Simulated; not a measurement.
# In2Cd2Br2S4, r2SCAN with spin-orbit coupling: a self-consistent calculation at fixed positions

Program: an electronic-structure code (development build), plane waves with its own PAW datasets. The cell is a known structure type with other elements put in, then strained and with its atoms displaced. It was generated, and needn't be a real material.

## Input

Lengths are in Å, energies in eV and positions fractional. Keys for the starting density, mixing and convergence are left out.

```yaml
crystal:
  lattice:
    - [0.009479, 3.893682, 0.001909]
    - [6.383537, -1.931243, 0.004365]
    - [0.176871, -0.00424, -9.541621]
  atoms:
    - { symbol: In, position: [0.280153, 0.586312, 0.312748] }
    - { symbol: In, position: [0.700504, 0.424406, 0.685153] }
    - { symbol: Cd, position: [0.005331, 0.997206, 0.001116] }
    - { symbol: Cd, position: [0.981167, 0.98906, 0.496925] }
    - { symbol: Br, position: [0.362843, 0.729867, 0.924332] }
    - { symbol: Br, position: [0.632185, 0.260872, 0.071608] }
    - { symbol: S, position: [0.343863, 0.698257, 0.550495] }
    - { symbol: S, position: [0.658878, 0.297437, 0.446856] }
    - { symbol: S, position: [0.917166, 0.839018, 0.25518] }
    - { symbol: S, position: [0.079278, 0.168732, 0.743941] }
kpoints:
  mp_grid: { grid: [5, 3, 2], shift: [0.5, 0.0, 0.0] }
magnetization:
  noncollinear: true
  spin_orbit: true
scf:
  occupations: { method: fermi_dirac }
hamiltonian:
  pseudopotentials: { kind: paw_fr }
  xc: r2scan
basis:
  ecutwfc: 500
```

## Result

- Free energy: -36931.9275 eV per cell, -3693.1928 eV per atom (its zero depends on the PAW datasets)
- Energy extrapolated to zero smearing: -36931.9248 eV per cell
- Valence electrons: 104
- k-points at the start of the run: 16
- Spin: spinor wavefunctions, with every site's spin moment under 0.01 μB

Electrons near each atom are the smooth valence density's integral over a sphere (radii in Å: In 1.40, Cd 1.40, Br 1.40, S 1.32). The spheres may overlap, only waves up to 11 Å⁻¹ are summed, and the values aren't ionic charges.

| Atom | Electrons |
|---|---|
| In 1 | 11.32 |
| In 2 | 11.29 |
| Cd 3 | 18.69 |
| Cd 4 | 18.65 |
| Br 5 | 6.13 |
| Br 6 | 6.14 |
| S 7 | 5.39 |
| S 8 | 5.34 |
| S 9 | 5.36 |
| S 10 | 5.31 |

Long-wave Fourier components of the smooth valence density, as its integral over the cell times exp(-iG·r), in electrons:

| h k l | d, Å | Re | Im |
|---|---|---|---|
| 0 0 1 | 9.542 | -8.83 | -0.50 |
| 0 1 0 | 6.387 | 17.5 | 1.96 |
| 0 1 1 | 5.352 | 18.7 | -2.18 |
| 0 1 -1 | 5.265 | -1.04 | -0.03 |
| 0 0 2 | 4.771 | 23.9 | 0.47 |
| 0 1 2 | 3.855 | 26.3 | 1.37 |
| 0 1 -2 | 3.790 | 44.1 | 0.30 |
| 1 0 0 | 3.730 | 22.8 | 1.04 |
| 1 -1 0 | 3.719 | 22.0 | -0.06 |
| 1 0 1 | 3.479 | -6.76 | -3.52 |
| 1 -1 -1 | 3.473 | -6.48 | -2.27 |
| 1 0 -1 | 3.469 | 7.94 | -1.02 |
| 1 -1 1 | 3.458 | 8.29 | -0.36 |
| 0 2 0 | 3.194 | 22.0 | 1.51 |

This state isn't known to be the ground state.
